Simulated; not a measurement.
# NSc3In, a composed functional: a self-consistent calculation at fixed positions

Program: an electronic-structure code (development build), plane waves with its own PAW datasets. The cell is a known structure type with other elements put in, at an estimated volume. It was generated, and needn't be a real material.

## Input

Lengths are in Å, energies in eV and positions fractional. Keys for the starting density, mixing and convergence are left out.

```yaml
crystal:
  lattice:
    - [4.44762, 0.0, 0.0]
    - [0.0, 4.44762, 0.0]
    - [0.0, 0.0, 4.44762]
  atoms:
    - { symbol: "N", position: [0.5, 0.5, 0.5] }
    - { symbol: Sc, position: [0.5, 0.5, 0.0] }
    - { symbol: Sc, position: [0.0, 0.5, 0.5] }
    - { symbol: Sc, position: [0.5, 0.0, 0.5] }
    - { symbol: In, position: [0.0, 0.0, 0.0] }
kpoints:
  mp_grid: { grid: [4, 4, 4], shift: [0.0, 0.0, 0.0] }
magnetization:
  spin_polarized: false
scf:
  occupations: { method: fermi_dirac }
  lower_state_search: "off"
hamiltonian:
  pseudopotentials: { kind: paw }
  xc: { exchange: { b88: 0.88, slater: 0.12 }, correlation: lda }
basis:
  ecutwfc: 420
```

## Result

- Free energy: -12504.2414 eV per cell, -2500.8483 eV per atom (its zero depends on the PAW datasets)
- Energy extrapolated to zero smearing: -12504.1992 eV per cell
- Valence electrons: 51
- k-points at the start of the run: 10
- Spin: not polarised

Electrons near each atom are the smooth valence density's integral over a sphere (radii in Å: N 1.02, Sc 1.40, In 1.40). The spheres may overlap, only waves up to 11 Å⁻¹ are summed, and the values aren't ionic charges.

| Atom | Electrons |
|---|---|
| N 1 | 4.97 |
| Sc 2 | 9.74 |
| Sc 3 | 9.74 |
| Sc 4 | 9.74 |
| In 5 | 11.71 |

Long-wave Fourier components of the smooth valence density, as its integral over the cell times exp(-iG·r), in electrons:

| h k l | d, Å | Re | Im |
|---|---|---|---|
| 0 0 1 | 4.448 | -2.55 | 0.00 |
| 0 1 0 | 4.448 | -2.55 | 0.00 |
| 1 0 0 | 4.448 | -2.55 | 0.00 |
| 0 1 1 | 3.145 | 4.97 | 0.00 |
| 0 1 -1 | 3.145 | 4.97 | 0.00 |
| 1 0 1 | 3.145 | 4.97 | 0.00 |
| 1 0 -1 | 3.145 | 4.97 | 0.00 |
| 1 1 0 | 3.145 | 4.97 | 0.00 |
| 1 -1 0 | 3.145 | 4.97 | 0.00 |
| 1 1 1 | 2.568 | 19.9 | 0.00 |
| 1 1 -1 | 2.568 | 19.9 | 0.00 |
| 1 -1 1 | 2.568 | 19.9 | 0.00 |
| 1 -1 -1 | 2.568 | 19.9 | 0.00 |
| 0 0 2 | 2.224 | 22.1 | 0.00 |

This state isn't known to be the ground state.
